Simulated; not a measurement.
# Rh4Eu2, PBE: a self-consistent calculation at fixed positions

Program: an electronic-structure code (development build), plane waves with its own PAW datasets. The cell is strained, with displaced atoms. It was generated, and needn't be a real material.

## Input

Lengths are in Å, energies in eV and positions fractional. Keys for the starting density, mixing and convergence are left out.

```yaml
crystal:
  lattice:
    - [-0.038718, 3.846489, 3.813012]
    - [3.696853, -0.05102, 3.825314]
    - [3.635876, 3.797814, 0.009958]
  atoms:
    - { symbol: Rh, position: [0.633646, 0.608024, 0.626967] }
    - { symbol: Rh, position: [0.133569, 0.618267, 0.629333] }
    - { symbol: Rh, position: [0.620344, 0.626434, 0.118338] }
    - { symbol: Rh, position: [0.63117, 0.112336, 0.633244] }
    - { symbol: Eu, position: [0.009182, 0.010831, 0.990073] }
    - { symbol: Eu, position: [0.238926, 0.245438, 0.2548] }
kpoints:
  mp_grid: { grid: [4, 4, 4], shift: [0.5, 0.5, 0.0] }
magnetization:
  spin_polarized: false
scf:
  occupations: { method: fermi_dirac }
  lower_state_search: "off"
hamiltonian:
  pseudopotentials: { kind: paw }
  xc: pbe
basis:
  ecutwfc: 420
```

## Result

- Free energy: -43135.2469 eV per cell, -7189.2078 eV per atom (its zero depends on the PAW datasets)
- Energy extrapolated to zero smearing: -43134.4554 eV per cell
- Valence electrons: 102
- k-points at the start of the run: 32
- Spin: not polarised

Electrons near each atom are the smooth valence density's integral over a sphere (radii in Å: Rh 1.40, Eu 1.40). The spheres may overlap, only waves up to 11 Å⁻¹ are summed, and the values aren't ionic charges.

| Atom | Electrons |
|---|---|
| Rh 1 | 16.36 |
| Rh 2 | 16.35 |
| Rh 3 | 16.36 |
| Rh 4 | 16.35 |
| Eu 5 | 14.87 |
| Eu 6 | 14.87 |

Long-wave Fourier components of the smooth valence density, as its integral over the cell times exp(-iG·r), in electrons:

| h k l | d, Å | Re | Im |
|---|---|---|---|
| 0 1 0 | 4.414 | -6.81 | 5.12 |
| 1 0 0 | 4.394 | -5.62 | 5.98 |
| 1 1 1 | 4.334 | -7.70 | -7.11 |
| 0 0 1 | 4.319 | -5.69 | 8.62 |
| 1 0 1 | 3.847 | -1.87 | -0.40 |
| 1 1 0 | 3.814 | 0.51 | -2.59 |
| 0 1 1 | 3.685 | 0.61 | 0.00 |
| 0 1 -1 | 2.709 | 17.2 | 0.43 |
| 2 1 1 | 2.708 | 17.1 | 1.60 |
| 1 -1 0 | 2.697 | 17.2 | 1.35 |
| 1 2 1 | 2.658 | 16.9 | -1.82 |
| 1 0 -1 | 2.642 | 16.7 | -0.07 |
| 1 1 2 | 2.626 | 16.7 | -2.15 |
| 1 -1 1 | 2.328 | 18.7 | -18.6 |

This state isn't known to be the ground state.
